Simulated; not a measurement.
# AuIn6Fe6, r2SCAN: a self-consistent calculation at fixed positions

Program: an electronic-structure code (development build), plane waves with its own PAW datasets. The cell is a known structure type with other elements put in, at an estimated volume. It was generated, and needn't be a real material.

## Input

Lengths are in Å, energies in eV and positions fractional. Keys for the starting density, mixing and convergence are left out.

```yaml
crystal:
  lattice:
    - [5.327074, 0.0, 0.0]
    - [-2.663537, 4.613384, 0.0]
    - [0.0, 0.0, 8.49671]
  atoms:
    - { symbol: Au, position: [0.0, 0.0, 0.0] }
    - { symbol: In, position: [0.3333, 0.6667, 0.5] }
    - { symbol: In, position: [0.6666, 0.3333, 0.5] }
    - { symbol: In, position: [0.3333, 0.6667, 0.0] }
    - { symbol: In, position: [0.6666, 0.3333, 0.0] }
    - { symbol: In, position: [0.0, 0.0, 0.341] }
    - { symbol: In, position: [0.0, 0.0, 0.659] }
    - { symbol: Fe, position: [0.5, 0.0, 0.248] }
    - { symbol: Fe, position: [0.5, 0.5, 0.248] }
    - { symbol: Fe, position: [0.0, 0.5, 0.248] }
    - { symbol: Fe, position: [0.0, 0.5, 0.752] }
    - { symbol: Fe, position: [0.5, 0.5, 0.752] }
    - { symbol: Fe, position: [0.5, 0.0, 0.752] }
kpoints:
  mp_grid: { grid: [4, 4, 2], shift: [0.0, 0.0, 0.0] }
magnetization:
  spin_polarized: false
scf:
  occupations: { method: fermi_dirac, width: 0.0696 }
  lower_state_search: "off"
hamiltonian:
  pseudopotentials: { kind: paw }
  xc: r2scan
basis:
  ecutwfc: 500
```

## Result

- Free energy: -73740.2988 eV per cell, -5672.3307 eV per atom (its zero depends on the PAW datasets)
- Energy extrapolated to zero smearing: -73740.0534 eV per cell
- Valence electrons: 193
- k-points at the start of the run: 14
- Spin: not polarised

Electrons near each atom are the smooth valence density's integral over a sphere (radii in Å: Au 1.40, In 1.40, Fe 1.40). The spheres may overlap, only waves up to 11 Å⁻¹ are summed, and the values aren't ionic charges.

| Atom | Electrons |
|---|---|
| Au 1 | 17.73 |
| In 2 | 11.74 |
| In 3 | 11.74 |
| In 4 | 11.78 |
| In 5 | 11.78 |
| In 6 | 11.64 |
| In 7 | 11.64 |
| Fe 8 | 15.79 |
| Fe 9 | 15.79 |
| Fe 10 | 15.79 |
| Fe 11 | 15.79 |
| Fe 12 | 15.79 |
| Fe 13 | 15.79 |

Long-wave Fourier components of the smooth valence density, as its integral over the cell times exp(-iG·r), in electrons:

| h k l | d, Å | Re | Im |
|---|---|---|---|
| 0 0 1 | 8.497 | 5.97 | 0.00 |
| 0 1 0 | 4.613 | -12.2 | 0.00 |
| 1 0 0 | 4.613 | -12.2 | -0.01 |
| 1 -1 0 | 4.613 | -12.2 | -0.01 |
| 0 0 2 | 4.248 | -35.2 | 0.00 |
| 0 1 1 | 4.054 | 3.94 | 0.00 |
| 0 1 -1 | 4.054 | 3.94 | 0.00 |
| 1 0 1 | 4.054 | 3.94 | 0.00 |
| 1 0 -1 | 4.054 | 3.94 | 0.00 |
| 1 -1 1 | 4.054 | 3.94 | 0.00 |
| 1 -1 -1 | 4.054 | 3.94 | 0.00 |
| 0 1 2 | 3.125 | 13.5 | 0.00 |
| 0 1 -2 | 3.125 | 13.5 | 0.00 |
| 1 0 2 | 3.125 | 13.5 | 0.00 |

This state isn't known to be the ground state.
